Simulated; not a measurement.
# ZrRb2Br6, a composed functional: a self-consistent calculation at fixed positions

Program: an electronic-structure code (development build), plane waves with its own PAW datasets. The cell is a known structure type with other elements put in, at an estimated volume. It was generated, and needn't be a real material.

## Input

Lengths are in Å, energies in eV and positions fractional. Keys for the starting density, mixing and convergence are left out.

```yaml
crystal:
  lattice:
    - [0.0, 5.360115, 5.360115]
    - [5.360115, 0.0, 5.360115]
    - [5.360115, 5.360115, 0.0]
  atoms:
    - { symbol: Zr, position: [0.0, 0.0, 0.0] }
    - { symbol: Rb, position: [0.25, 0.25, 0.25] }
    - { symbol: Rb, position: [0.75, 0.75, 0.75] }
    - { symbol: Br, position: [0.765, 0.235, 0.235] }
    - { symbol: Br, position: [0.235, 0.765, 0.235] }
    - { symbol: Br, position: [0.235, 0.765, 0.765] }
    - { symbol: Br, position: [0.765, 0.235, 0.765] }
    - { symbol: Br, position: [0.235, 0.235, 0.765] }
    - { symbol: Br, position: [0.765, 0.765, 0.235] }
kpoints:
  mp_grid: { grid: [3, 3, 3], shift: [0.0, 0.0, 0.0] }
magnetization:
  spin_polarized: false
scf:
  occupations: { method: fermi_dirac, width: 0.0361 }
  lower_state_search: "off"
hamiltonian:
  pseudopotentials: { kind: paw }
  xc: { exchange: { rpw86: 0.65, b88: 0.35 }, correlation: lyp }
basis:
  ecutwfc: 420
```

## Result

- Free energy: -27675.4410 eV per cell, -3075.0490 eV per atom (its zero depends on the PAW datasets)
- Energy extrapolated to zero smearing: -27675.4410 eV per cell
- Valence electrons: 72
- k-points at the start of the run: 4
- Spin: not polarised

Electrons near each atom are the smooth valence density's integral over a sphere (radii in Å: Zr 1.40, Rb 1.40, Br 1.40). The spheres may overlap, only waves up to 11 Å⁻¹ are summed, and the values aren't ionic charges.

| Atom | Electrons |
|---|---|
| Zr 1 | 10.19 |
| Rb 2 | 7.41 |
| Rb 3 | 7.41 |
| Br 4 | 6.16 |
| Br 5 | 6.16 |
| Br 6 | 6.16 |
| Br 7 | 6.16 |
| Br 8 | 6.16 |
| Br 9 | 6.16 |

Long-wave Fourier components of the smooth valence density, as its integral over the cell times exp(-iG·r), in electrons:

| h k l | d, Å | Re | Im |
|---|---|---|---|
| 0 0 1 | 6.189 | 12.9 | 0.00 |
| 0 1 0 | 6.189 | 12.9 | 0.00 |
| 1 0 0 | 6.189 | 12.9 | 0.00 |
| 1 1 1 | 6.189 | 12.9 | 0.00 |
| 0 1 1 | 5.360 | 6.71 | 0.00 |
| 1 0 1 | 5.360 | 6.71 | 0.00 |
| 1 1 0 | 5.360 | 6.71 | 0.00 |
| 1 2 1 | 3.790 | 10.0 | 0.00 |
| 2 1 1 | 3.790 | 10.0 | 0.00 |
| 0 1 -1 | 3.790 | 10.0 | 0.00 |
| 1 0 -1 | 3.790 | 10.0 | 0.00 |
| 1 1 2 | 3.790 | 10.0 | 0.00 |
| 1 -1 0 | 3.790 | 10.0 | 0.00 |
| 0 1 2 | 3.232 | 5.70 | 0.00 |

This state isn't known to be the ground state.
